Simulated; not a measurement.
# Au2Rb2I6, HSE06: a self-consistent calculation at fixed positions

Program: an electronic-structure code (development build), plane waves with its own PAW datasets. The cell matches entry 2206809 of the Crystallography Open Database, at 0.976 times its volume per atom.

## Input

Lengths are in Å, energies in eV and positions fractional. Keys for the starting density, mixing and convergence are left out.

```yaml
crystal:
  lattice:
    - [3.344383, 3.933891, 5.854128]
    - [3.344383, -3.933891, 5.854128]
    - [8.654362, 0.0, 0.0]
  atoms:
    - { symbol: Au, position: [0.0, 0.0, 0.0] }
    - { symbol: Au, position: [0.5, 0.5, 0.5] }
    - { symbol: Rb, position: [0.7328, 0.7328, 0.7643] }
    - { symbol: Rb, position: [0.2672, 0.2672, 0.2357] }
    - { symbol: I, position: [0.27012, 0.80132, 0.18228] }
    - { symbol: I, position: [0.19868, 0.72988, 0.81772] }
    - { symbol: I, position: [0.72988, 0.19868, 0.81772] }
    - { symbol: I, position: [0.80132, 0.27012, 0.18228] }
    - { symbol: I, position: [0.71716, 0.71716, 0.35074] }
    - { symbol: I, position: [0.28284, 0.28284, 0.64926] }
kpoints:
  mp_grid: { grid: [2, 2, 1], shift: [0, 0, 0] }
magnetization:
  spin_polarized: false
scf:
  occupations: { method: fermi_dirac, width: 0.1369 }
hamiltonian:
  pseudopotentials: { kind: paw }
  xc: hse06
basis:
  ecutwfc: 420
```

## Result

The hybrid ran on the mesh above. Its free energy and density were then corrected to a 3×3×3 mesh, by adding the change that a PBE run showed between the two meshes.

- Free energy: -77956.6685 eV per cell, -7795.6668 eV per atom (its zero depends on the PAW datasets)
- Valence electrons: 158
- k-points at the start of the run: 3
- Spin: not polarised

Electrons near each atom are the smooth valence density's integral over a sphere (radii in Å: Au 1.40, Rb 1.40, I 1.40). The spheres may overlap, only waves up to 11 Å⁻¹ are summed, and the values aren't ionic charges.

| Atom | Electrons |
|---|---|
| Au 1 | 17.93 |
| Au 2 | 17.89 |
| Rb 3 | 7.44 |
| Rb 4 | 7.44 |
| I 5 | 15.11 |
| I 6 | 15.11 |
| I 7 | 15.11 |
| I 8 | 15.11 |
| I 9 | 15.16 |
| I 10 | 15.16 |

Long-wave Fourier components of the smooth valence density, as the integral over the cell of the density times exp(-iG·r), in electrons:

| h k l | d, Å | Re | Im |
|---|---|---|---|
| 0 0 1 | 7.515 | 8.52 | 0.00 |
| 1 0 0 | 6.530 | -2.09 | 0.00 |
| 0 1 0 | 6.530 | -2.09 | 0.00 |
| 1 1 1 | 6.410 | 6.92 | 0.00 |
| 1 1 0 | 5.854 | 45.1 | 0.00 |
| 1 0 1 | 5.785 | 46.6 | 0.00 |
| 0 1 1 | 5.785 | 46.6 | 0.00 |
| 0 1 -1 | 4.367 | 27.0 | 0.00 |
| 1 0 -1 | 4.367 | 27.0 | 0.00 |
| 1 1 2 | 4.268 | 10.6 | 0.00 |
| 1 -1 0 | 3.934 | 15.4 | 0.00 |
| 2 1 1 | 3.902 | 12.7 | 0.00 |
| 1 2 1 | 3.902 | 12.7 | 0.00 |
| 1 1 -1 | 3.795 | 54.4 | 0.00 |

This state isn't known to be the ground state.
